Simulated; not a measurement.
# Cu2Te4Ga2, PBE: a self-consistent calculation at fixed positions

Program: an electronic-structure code (development build), plane waves with its own PAW datasets. The cell is strained, with displaced atoms. It was generated, and needn't be a real material.

## Input

Lengths are in Å, energies in eV and positions fractional. Keys for the starting density, mixing and convergence are left out.

```yaml
crystal:
  lattice:
    - [4.7e-05, 6.096528, 0.029953]
    - [6.054515, 4.7e-05, 0.036335]
    - [2.991183, 3.01853, -5.911895]
  atoms:
    - { symbol: Cu, position: [0.027619, 0.021058, 0.959744] }
    - { symbol: Cu, position: [0.781126, 0.223212, 0.516041] }
    - { symbol: Te, position: [0.331038, 0.332722, 0.771093] }
    - { symbol: Te, position: [0.587026, 0.128498, 0.262878] }
    - { symbol: Te, position: [0.90655, 0.85638, 0.706759] }
    - { symbol: Te, position: [0.155131, 0.634059, 0.229397] }
    - { symbol: Ga, position: [0.508791, 0.530857, 0.000808] }
    - { symbol: Ga, position: [0.233128, 0.809019, 0.493813] }
kpoints:
  mp_grid: { grid: [4, 4, 3], shift: [0.0, 0.0, 0.0] }
magnetization:
  spin_polarized: false
scf:
  occupations: { method: gaussian, width: 0.1777 }
  lower_state_search: "off"
hamiltonian:
  pseudopotentials: { kind: paw }
  xc: pbe
basis:
  ecutwfc: 420
```

## Result

- Free energy: -48733.8691 eV per cell, -6091.7336 eV per atom (its zero depends on the PAW datasets)
- Energy extrapolated to zero smearing: -48733.8680 eV per cell
- Valence electrons: 128
- k-points at the start of the run: 26
- Spin: not polarised

Electrons near each atom are the smooth valence density's integral over a sphere (radii in Å: Cu 1.40, Te 1.40, Ga 1.40). The spheres may overlap, only waves up to 11 Å⁻¹ are summed, and the values aren't ionic charges.

| Atom | Electrons |
|---|---|
| Cu 1 | 18.69 |
| Cu 2 | 18.41 |
| Te 3 | 14.26 |
| Te 4 | 14.24 |
| Te 5 | 14.62 |
| Te 6 | 14.23 |
| Ga 7 | 12.14 |
| Ga 8 | 12.70 |

Long-wave Fourier components of the smooth valence density, as the integral over the cell of the density times exp(-iG·r), in electrons:

| h k l | d, Å | Re | Im |
|---|---|---|---|
| 0 0 1 | 5.944 | -1.68 | 5.21 |
| 1 0 0 | 5.447 | 11.0 | -5.02 |
| 0 1 0 | 5.421 | 15.0 | -7.56 |
| 1 0 1 | 5.403 | -2.19 | -0.73 |
| 0 1 1 | 5.369 | -1.94 | 9.61 |
| 1 -1 0 | 4.296 | 2.04 | -3.26 |
| 1 1 1 | 4.296 | 1.02 | -5.87 |
| 1 1 0 | 3.508 | 44.9 | 30.4 |
| 1 -1 1 | 3.485 | 47.0 | 44.4 |
| 1 -1 -1 | 3.479 | 44.6 | -42.4 |
| 1 1 2 | 3.456 | 57.3 | -45.2 |
| 1 0 -1 | 3.338 | 0.49 | -22.1 |
| 0 1 -1 | 3.334 | -8.19 | -0.54 |
| 1 0 2 | 3.308 | 15.3 | 8.32 |

This state isn't known to be the ground state.
